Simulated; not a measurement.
# Br2La2, r2SCAN: a self-consistent calculation at fixed positions

Program: an electronic-structure code (development build), plane waves with its own PAW datasets. The cell is a known structure type with other elements put in, then strained and with its atoms displaced. It was generated, and needn't be a real material.

## Input

Lengths are in Å, energies in eV and positions fractional. Keys for the starting density, mixing and convergence are left out.

```yaml
crystal:
  lattice:
    - [3.673658, 0.044318, -0.003874]
    - [-1.798448, 3.139478, 0.014047]
    - [-0.009575, 0.034564, 9.08139]
  atoms:
    - { symbol: Br, position: [0.311231, 0.595229, 0.221522] }
    - { symbol: Br, position: [0.674555, 0.341573, 0.743477] }
    - { symbol: La, position: [0.967601, 0.920392, 0.995168] }
    - { symbol: La, position: [0.983461, 0.931729, 0.506417] }
kpoints:
  mp_grid: { grid: [6, 6, 2], shift: [0.5, 0.5, 0.0] }
magnetization:
  spin_polarized: false
scf:
  occupations: { method: fermi_dirac }
  lower_state_search: "off"
hamiltonian:
  pseudopotentials: { kind: paw }
  xc: r2scan
basis:
  ecutwfc: 500
```

## Result

- Free energy: -18120.8405 eV per cell, -4530.2101 eV per atom (its zero depends on the PAW datasets)
- Energy extrapolated to zero smearing: -18120.8075 eV per cell
- Valence electrons: 36
- k-points at the start of the run: 36
- Spin: not polarised

Electrons near each atom are the smooth valence density's integral over a sphere (radii in Å: Br 1.40, La 1.40). The spheres may overlap, only waves up to 11 Å⁻¹ are summed, and the values aren't ionic charges.

| Atom | Electrons |
|---|---|
| Br 1 | 6.25 |
| Br 2 | 6.28 |
| La 3 | 8.38 |
| La 4 | 8.33 |

Long-wave Fourier components of the smooth valence density, as its integral over the cell times exp(-iG·r), in electrons:

| h k l | d, Å | Re | Im |
|---|---|---|---|
| 0 0 1 | 9.081 | 0.88 | 0.78 |
| 0 0 2 | 4.541 | 4.54 | -2.24 |
| 1 0 0 | 3.210 | 5.98 | 1.23 |
| 0 1 0 | 3.161 | 3.31 | 2.97 |
| 1 -1 0 | 3.143 | 5.87 | -2.26 |
| 1 0 1 | 3.028 | -5.42 | -0.14 |
| 0 0 3 | 3.027 | -1.19 | 0.54 |
| 1 0 -1 | 3.024 | 5.08 | -0.25 |
| 0 1 1 | 2.992 | 3.33 | 1.62 |
| 0 1 -1 | 2.978 | -4.20 | -0.31 |
| 1 -1 -1 | 2.975 | -5.19 | 1.22 |
| 1 -1 1 | 2.965 | 5.19 | 0.17 |
| 1 0 2 | 2.623 | 7.14 | 1.18 |
| 1 0 -2 | 2.619 | 8.22 | 0.58 |

This state isn't known to be the ground state.
